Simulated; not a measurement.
# Co3GdB2, r2SCAN: a self-consistent calculation at fixed positions

Program: an electronic-structure code (development build), plane waves with its own PAW datasets. The cell matches entry 1511012 of the Crystallography Open Database, at 1.043 times its volume per atom.

## Input

Lengths are in Å, energies in eV and positions fractional. Keys for the starting density, mixing and convergence are left out.

```yaml
crystal:
  lattice:
    - [2.565603, 4.443753, 0.0]
    - [-2.565603, 4.443753, 0.0]
    - [0.0, 0.0, 3.06209]
  atoms:
    - { symbol: Co, position: [0.5, 0.5, 0.5] }
    - { symbol: Co, position: [0.5, 0.0, 0.5] }
    - { symbol: Co, position: [0.0, 0.5, 0.5] }
    - { symbol: Gd, position: [0.0, 0.0, 0.0] }
    - { symbol: B, position: [0.3333, 0.3334, 0.0] }
    - { symbol: B, position: [0.6666, 0.6667, 0.0] }
kpoints:
  mp_grid: { grid: [4, 4, 6], shift: [0.0, 0.0, 0.0] }
magnetization:
  spin_polarized: false
scf:
  occupations: { method: fermi_dirac }
  lower_state_search: standard
hamiltonian:
  pseudopotentials: { kind: paw }
  xc: r2scan
basis:
  ecutwfc: 500
```

## Result

- Free energy: -25047.6384 eV per cell, -4174.6064 eV per atom (its zero depends on the PAW datasets)
- Energy extrapolated to zero smearing: -25047.4991 eV per cell
- Valence electrons: 75
- k-points at the start of the run: 52 (the crystal's symmetry wasn't imposed)
- Spin: not polarised

Electrons near each atom are the smooth valence density's integral over a sphere (radii in Å: Co 1.39, Gd 1.40, B 1.15). The spheres may overlap, only waves up to 11 Å⁻¹ are summed, and the values aren't ionic charges.

| Atom | Electrons |
|---|---|
| Co 1 | 17.20 |
| Co 2 | 17.20 |
| Co 3 | 17.20 |
| Gd 4 | 15.97 |
| B 5 | 2.86 |
| B 6 | 2.86 |

Long-wave Fourier components of the smooth valence density, as its integral over the cell times exp(-iG·r), in electrons:

| h k l | d, Å | Re | Im |
|---|---|---|---|
| 0 1 0 | 4.444 | -3.13 | 0.00 |
| 1 0 0 | 4.444 | -3.13 | 0.00 |
| 1 1 0 | 4.444 | -3.13 | 0.00 |
| 0 0 1 | 3.062 | -24.8 | 0.00 |
| 1 -1 0 | 2.566 | -0.60 | 0.00 |
| 1 2 0 | 2.566 | -0.60 | 0.00 |
| 2 1 0 | 2.566 | -0.60 | 0.00 |
| 0 1 1 | 2.521 | 19.3 | 0.00 |
| 0 1 -1 | 2.521 | 19.3 | 0.00 |
| 1 0 1 | 2.521 | 19.3 | 0.00 |
| 1 0 -1 | 2.521 | 19.3 | 0.00 |
| 1 1 1 | 2.521 | 19.3 | 0.00 |
| 1 1 -1 | 2.521 | 19.3 | 0.00 |
| 0 2 0 | 2.222 | 38.1 | 0.00 |

This state isn't known to be the ground state.
